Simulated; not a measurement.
# Nb2P2, PBE +U: a self-consistent calculation at fixed positions

Program: an electronic-structure code (development build), plane waves with its own PAW datasets. The cell is a known structure type with other elements put in, at an estimated volume. It was generated, and needn't be a real material.

## Input

Lengths are in Å, energies in eV and positions fractional. Keys for the starting density, mixing and convergence are left out.

```yaml
crystal:
  lattice:
    - [2.81529606, 2.81529606, 0.0]
    - [-2.81529606, 2.81529606, 0.0]
    - [0.0, 0.0, 5.63059212]
  atoms:
    - { symbol: Nb, position: [0.0, 0.0, 0.0], spin: 2.0 }
    - { symbol: Nb, position: [0.5, 0.5, 0.5], spin: 2.0 }
    - { symbol: P, position: [0.5, 0.0, 0.25] }
    - { symbol: P, position: [0.0, 0.5, 0.75] }
kpoints:
  mp_grid: { grid: [5, 5, 3], shift: [0.0, 0.0, 0.0] }
magnetization:
  spin_polarized: true
scf:
  occupations: { method: fermi_dirac }
hamiltonian:
  pseudopotentials: { kind: paw }
  xc: pbe
  hubbard:
    projectors: all-electron-ortho-atomic
    sites: [{ species: Nb, l: d, u_eff: 3.6 }]
basis:
  ecutwfc: 420
```

## Result

- Free energy: -10608.7907 eV per cell, -2652.1977 eV per atom (its zero depends on the PAW datasets)
- Energy extrapolated to zero smearing: -10608.7762 eV per cell
- Valence electrons: 36
- k-points at the start of the run: 12
- Spin: collinear
- Total spin moment of the cell: about 4.0 μB

Electrons near each atom are the smooth valence density's integral over a sphere (radii in Å: Nb 1.40, P 1.39). The spheres may overlap, only waves up to 11 Å⁻¹ are summed, and the values aren't ionic charges. The spin moments are the program's own, from other spheres that don't overlap.

| Atom | Electrons | Spin moment, μB |
|---|---|---|
| Nb 1 | 11.45 | 1.35 |
| Nb 2 | 11.45 | 1.35 |
| P 3 | 4.98 | -0.19 |
| P 4 | 4.98 | -0.19 |

Long-wave Fourier components of the smooth valence density, as its integral over the cell times exp(-iG·r), in electrons:

| h k l | d, Å | Re | Im |
|---|---|---|---|
| 0 1 1 | 3.251 | 14.7 | -4.44 |
| 0 1 -1 | 3.251 | 14.7 | 4.44 |
| 1 0 1 | 3.251 | 14.7 | 4.44 |
| 1 0 -1 | 3.251 | 14.7 | -4.44 |
| 1 -1 0 | 2.815 | 9.58 | 0.00 |
| 0 0 2 | 2.815 | 9.58 | 0.00 |
| 1 1 0 | 2.815 | 9.58 | 0.00 |
| 0 2 0 | 1.991 | 8.09 | 0.00 |
| 1 1 2 | 1.991 | 8.10 | 0.00 |
| 1 1 -2 | 1.991 | 8.10 | 0.00 |
| 1 -1 2 | 1.991 | 8.10 | 0.00 |
| 1 -1 -2 | 1.991 | 8.10 | 0.00 |
| 2 0 0 | 1.991 | 8.09 | 0.00 |
| 0 1 3 | 1.698 | 5.18 | -0.23 |

This state isn't known to be the ground state.
